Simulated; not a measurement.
# Se2TlIr2, a composed functional: a self-consistent calculation at fixed positions

Program: an electronic-structure code (development build), plane waves with its own PAW datasets. The cell is disordered. It was generated, and needn't be a real material.

## Input

Lengths are in Å, energies in eV and positions fractional. Keys for the starting density, mixing and convergence are left out.

```yaml
crystal:
  lattice:
    - [5.709591, 0.081748, -0.585235]
    - [-0.258347, 4.843804, -1.338402]
    - [-0.190842, 0.345085, 4.366563]
  atoms:
    - { symbol: Se, position: [0.916363, 0.463645, 0.873277] }
    - { symbol: Se, position: [0.266094, 0.840449, 0.088565] }
    - { symbol: Tl, position: [0.496237, 0.097473, 0.702072] }
    - { symbol: Ir, position: [0.595679, 0.495798, 0.317393] }
    - { symbol: Ir, position: [0.970739, 0.929699, 0.544423] }
kpoints:
  mp_grid: { grid: [3, 4, 4], shift: [0.0, 0.0, 0.5] }
magnetization:
  spin_polarized: false
scf:
  occupations: { method: fermi_dirac }
  lower_state_search: "off"
hamiltonian:
  pseudopotentials: { kind: paw }
  xc: { exchange: r2scan, correlation: pbe }
basis:
  ecutwfc: 500
```

## Result

- Free energy: -46300.0529 eV per cell, -9260.0106 eV per atom (its zero depends on the PAW datasets)
- Energy extrapolated to zero smearing: -46299.9688 eV per cell
- Valence electrons: 79
- k-points at the start of the run: 24
- Spin: not polarised

Electrons near each atom are the smooth valence density's integral over a sphere (radii in Å: Se 1.40, Tl 1.40, Ir 1.40). The spheres may overlap, only waves up to 11 Å⁻¹ are summed, and the values aren't ionic charges.

| Atom | Electrons |
|---|---|
| Se 1 | 14.79 |
| Se 2 | 14.92 |
| Tl 3 | 11.24 |
| Ir 4 | 15.55 |
| Ir 5 | 15.54 |

Long-wave Fourier components of the smooth valence density, as its integral over the cell times exp(-iG·r), in electrons:

| h k l | d, Å | Re | Im |
|---|---|---|---|
| 1 0 0 | 5.676 | 2.47 | 3.66 |
| 0 1 0 | 4.940 | 0.93 | 8.13 |
| 0 0 1 | 4.260 | -0.41 | 2.97 |
| 1 -1 0 | 3.799 | -8.16 | -24.3 |
| 1 0 -1 | 3.679 | 6.62 | -23.0 |
| 1 1 0 | 3.658 | 13.1 | -10.7 |
| 0 1 -1 | 3.580 | -20.0 | -4.62 |
| 1 0 1 | 3.188 | -3.25 | 1.52 |
| 1 1 -1 | 3.170 | 0.78 | 5.85 |
| 0 1 1 | 2.959 | 0.30 | 9.40 |
| 1 -1 1 | 2.904 | -26.6 | -12.2 |
| 2 0 0 | 2.838 | 13.6 | 5.94 |
| 1 -1 -1 | 2.771 | -23.7 | 10.8 |
| 2 0 -1 | 2.542 | -1.88 | -5.47 |

This state isn't known to be the ground state.
